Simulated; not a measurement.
# Se8Mg2Sc4, r2SCAN: a self-consistent calculation at fixed positions

Program: an electronic-structure code (development build), plane waves with its own PAW datasets. The cell is a known structure type with other elements put in, at an estimated volume. It was generated, and needn't be a real material.

## Input

Lengths are in Å, energies in eV and positions fractional. Keys for the starting density, mixing and convergence are left out.

```yaml
crystal:
  lattice:
    - [0.0, 5.4965, 5.4965]
    - [5.4965, 0.0, 5.4965]
    - [5.4965, 5.4965, 0.0]
  atoms:
    - { symbol: Se, position: [0.383, 0.383, 0.383] }
    - { symbol: Se, position: [0.399, 0.867, 0.867] }
    - { symbol: Se, position: [0.383, 0.383, 0.851] }
    - { symbol: Se, position: [0.867, 0.399, 0.867] }
    - { symbol: Se, position: [0.851, 0.383, 0.383] }
    - { symbol: Se, position: [0.867, 0.867, 0.867] }
    - { symbol: Se, position: [0.383, 0.851, 0.383] }
    - { symbol: Se, position: [0.867, 0.867, 0.399] }
    - { symbol: Mg, position: [0.0, 0.0, 0.0] }
    - { symbol: Mg, position: [0.25, 0.25, 0.25] }
    - { symbol: Sc, position: [0.625, 0.625, 0.625] }
    - { symbol: Sc, position: [0.125, 0.625, 0.625] }
    - { symbol: Sc, position: [0.625, 0.625, 0.125] }
    - { symbol: Sc, position: [0.625, 0.125, 0.625] }
kpoints:
  mp_grid: { grid: [3, 3, 3], shift: [0.0, 0.0, 0.0] }
magnetization:
  spin_polarized: false
scf:
  occupations: { method: cold, width: 0.1935 }
  lower_state_search: "off"
hamiltonian:
  pseudopotentials: { kind: paw }
  xc: r2scan
basis:
  ecutwfc: 500
```

## Result

- Free energy: -56265.7190 eV per cell, -4018.9799 eV per atom (its zero depends on the PAW datasets)
- Energy extrapolated to zero smearing: -56265.7190 eV per cell
- Valence electrons: 192
- k-points at the start of the run: 4
- Spin: not polarised

Electrons near each atom are the smooth valence density's integral over a sphere (radii in Å: Se 1.40, Mg 1.40, Sc 1.40). The spheres may overlap, only waves up to 11 Å⁻¹ are summed, and the values aren't ionic charges.

| Atom | Electrons |
|---|---|
| Se 1 | 15.24 |
| Se 2 | 15.24 |
| Se 3 | 15.24 |
| Se 4 | 15.24 |
| Se 5 | 15.24 |
| Se 6 | 15.24 |
| Se 7 | 15.24 |
| Se 8 | 15.24 |
| Mg 9 | 9.00 |
| Mg 10 | 9.00 |
| Sc 11 | 9.55 |
| Sc 12 | 9.55 |
| Sc 13 | 9.55 |
| Sc 14 | 9.55 |

Long-wave Fourier components of the smooth valence density, as its integral over the cell times exp(-iG·r), in electrons:

| h k l | d, Å | Re | Im |
|---|---|---|---|
| 0 0 1 | 6.347 | -10.5 | 10.5 |
| 0 1 0 | 6.347 | -10.5 | 10.5 |
| 1 0 0 | 6.347 | -10.5 | 10.5 |
| 1 1 1 | 6.347 | -10.5 | -10.5 |
| 0 1 -1 | 3.887 | 16.5 | 0.00 |
| 1 0 -1 | 3.887 | 16.5 | 0.00 |
| 1 1 2 | 3.887 | 16.5 | 0.00 |
| 1 2 1 | 3.887 | 16.5 | 0.00 |
| 1 -1 0 | 3.887 | 16.5 | 0.00 |
| 2 1 1 | 3.887 | 16.5 | 0.00 |
| 0 1 2 | 3.314 | 15.2 | 15.2 |
| 0 2 1 | 3.314 | 15.2 | 15.2 |
| 1 0 2 | 3.314 | 15.2 | 15.2 |
| 1 1 -1 | 3.314 | 15.2 | -15.2 |

This state isn't known to be the ground state.
